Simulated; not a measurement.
# RbHgI3, revPBE: a self-consistent calculation at fixed positions

Program: an electronic-structure code (development build), plane waves with its own PAW datasets. The cell is a known structure type with other elements put in, then strained and with its atoms displaced. It was generated, and needn't be a real material.

## Input

Lengths are in Å, energies in eV and positions fractional. Keys for the starting density, mixing and convergence are left out.

```yaml
crystal:
  lattice:
    - [5.457321, 0.010334, -0.046011]
    - [0.010334, 5.565678, 0.040915]
    - [-0.046011, 0.040915, 5.647101]
  atoms:
    - { symbol: Rb, position: [0.999418, 0.998353, 0.940253] }
    - { symbol: Hg, position: [0.511502, 0.548085, 0.467944] }
    - { symbol: I, position: [0.970377, 0.480926, 0.520169] }
    - { symbol: I, position: [0.533884, 0.959264, 0.478882] }
    - { symbol: I, position: [0.463631, 0.485178, 0.995063] }
kpoints:
  mp_grid: { grid: [4, 3, 3], shift: [0.5, 0.5, 0.5] }
magnetization:
  spin_polarized: false
scf:
  occupations: { method: fermi_dirac }
  lower_state_search: "off"
hamiltonian:
  pseudopotentials: { kind: paw }
  xc: revpbe
basis:
  ecutwfc: 420
```

## Result

- Free energy: -39654.5962 eV per cell, -7930.9192 eV per atom (its zero depends on the PAW datasets)
- Energy extrapolated to zero smearing: -39654.5828 eV per cell
- Valence electrons: 80
- k-points at the start of the run: 18
- Spin: not polarised

Electrons near each atom are the smooth valence density's integral over a sphere (radii in Å: Rb 1.40, Hg 1.40, I 1.40). The spheres may overlap, only waves up to 11 Å⁻¹ are summed, and the values aren't ionic charges.

| Atom | Electrons |
|---|---|
| Rb 1 | 7.45 |
| Hg 2 | 19.00 |
| I 3 | 15.26 |
| I 4 | 15.41 |
| I 5 | 15.20 |

Long-wave Fourier components of the smooth valence density, as its integral over the cell times exp(-iG·r), in electrons:

| h k l | d, Å | Re | Im |
|---|---|---|---|
| 0 0 1 | 5.646 | -24.6 | -0.53 |
| 0 1 0 | 5.565 | -24.2 | 5.73 |
| 1 0 0 | 5.457 | -24.0 | 3.67 |
| 0 1 1 | 3.993 | 8.59 | -5.76 |
| 1 0 -1 | 3.957 | 7.20 | -16.5 |
| 0 1 -1 | 3.935 | 5.51 | -8.46 |
| 1 1 0 | 3.904 | 6.87 | -5.73 |
| 1 0 1 | 3.892 | 7.78 | -0.92 |
| 1 -1 0 | 3.889 | 8.80 | 9.74 |
| 1 -1 -1 | 3.236 | 21.2 | -5.00 |
| 1 1 -1 | 3.213 | 23.9 | 12.2 |
| 1 1 1 | 3.209 | 22.4 | 11.5 |
| 1 -1 1 | 3.170 | 23.4 | -6.24 |
| 0 0 2 | 2.823 | 41.8 | 7.97 |

This state isn't known to be the ground state.
